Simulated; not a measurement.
# Bi2Sn2Cu4S8, a composed functional: a self-consistent calculation at fixed positions

Program: an electronic-structure code (development build), plane waves with its own PAW datasets. The cell is a slab in vacuum. It was generated, and needn't be a real material.

## Input

Lengths are in Å, energies in eV and positions fractional. Keys for the starting density, mixing and convergence are left out.

```yaml
crystal:
  lattice:
    - [6.660198, 0.0, 0.0]
    - [2.390431, -5.093485, 0.0]
    - [0.0, 0.0, 26.23293103]
  atoms:
    - { symbol: Bi, position: [0.023565, 0.982946, 0.32402022] }
    - { symbol: Bi, position: [0.44387, 0.767502, 0.51282163] }
    - { symbol: Sn, position: [0.234905, 0.377468, 0.41745461] }
    - { symbol: Sn, position: [0.646273, 0.158612, 0.60482427] }
    - { symbol: Cu, position: [0.634505, 0.683939, 0.37306067] }
    - { symbol: Cu, position: [0.052786, 0.463154, 0.55730535] }
    - { symbol: Cu, position: [0.829902, 0.08581, 0.46521136] }
    - { symbol: Cu, position: [0.256207, 0.860835, 0.6527023] }
    - { symbol: S, position: [0.557325, 0.456018, 0.43844821] }
    - { symbol: S, position: [0.970039, 0.247484, 0.62416402] }
    - { symbol: S, position: [0.918072, 0.774823, 0.39770139] }
    - { symbol: S, position: [0.33741, 0.562393, 0.58738092] }
    - { symbol: S, position: [0.342766, 0.087712, 0.34971074] }
    - { symbol: S, position: [0.775766, 0.861398, 0.53590144] }
    - { symbol: S, position: [0.121012, 0.187376, 0.48867943] }
    - { symbol: S, position: [0.525523, 0.983353, 0.67597978] }
kpoints:
  mp_grid: { grid: [3, 4, 1], shift: [0.5, 0.0, 0.0] }
magnetization:
  spin_polarized: false
scf:
  occupations: { method: fermi_dirac, width: 0.1281 }
  lower_state_search: "off"
hamiltonian:
  pseudopotentials: { kind: paw }
  xc: { exchange: r2scan, correlation: pbesol }
efield:
  axis: 3
  dipole_correction: true
basis:
  ecutwfc: 500
```

## Result

- Free energy: -70760.8119 eV per cell, -4422.5507 eV per atom (its zero depends on the PAW datasets)
- Energy extrapolated to zero smearing: -70760.7386 eV per cell
- Valence electrons: 182
- k-points at the start of the run: 7
- Spin: not polarised

Electrons near each atom are the smooth valence density's integral over a sphere (radii in Å: Bi 1.40, Sn 1.40, Cu 1.40, S 1.32). The spheres may overlap, only waves up to 11 Å⁻¹ are summed, and the values aren't ionic charges.

| Atom | Electrons |
|---|---|
| Bi 1 | 12.80 |
| Bi 2 | 12.87 |
| Sn 3 | 12.41 |
| Sn 4 | 12.35 |
| Cu 5 | 18.49 |
| Cu 6 | 18.72 |
| Cu 7 | 18.72 |
| Cu 8 | 18.48 |
| S 9 | 5.58 |
| S 10 | 5.36 |
| S 11 | 5.55 |
| S 12 | 5.56 |
| S 13 | 5.48 |
| S 14 | 5.57 |
| S 15 | 5.55 |
| S 16 | 5.30 |

Long-wave Fourier components of the smooth valence density, as its integral over the cell times exp(-iG·r), in electrons:

| h k l | d, Å | Re | Im |
|---|---|---|---|
| 0 0 1 | 26.233 | -142 | -2.99 |
| 0 0 2 | 13.117 | 53.8 | 2.29 |
| 0 0 3 | 8.744 | 18.2 | 0.79 |
| 0 0 4 | 6.558 | -35.5 | -2.15 |
| 1 0 0 | 6.029 | 6.18 | -4.00 |
| 1 0 1 | 5.876 | 8.80 | -6.89 |
| 1 0 -1 | 5.876 | -20.1 | 4.88 |
| 1 0 2 | 5.478 | -13.4 | 11.0 |
| 1 0 -2 | 5.478 | 25.1 | 9.79 |
| 0 0 5 | 5.247 | 11.4 | 0.93 |
| 1 1 0 | 5.104 | 7.12 | -11.1 |
| 0 1 0 | 5.093 | 18.2 | 9.29 |
| 1 1 1 | 5.010 | -3.49 | 6.90 |
| 1 1 -1 | 5.010 | -0.63 | 1.17 |

This state isn't known to be the ground state.
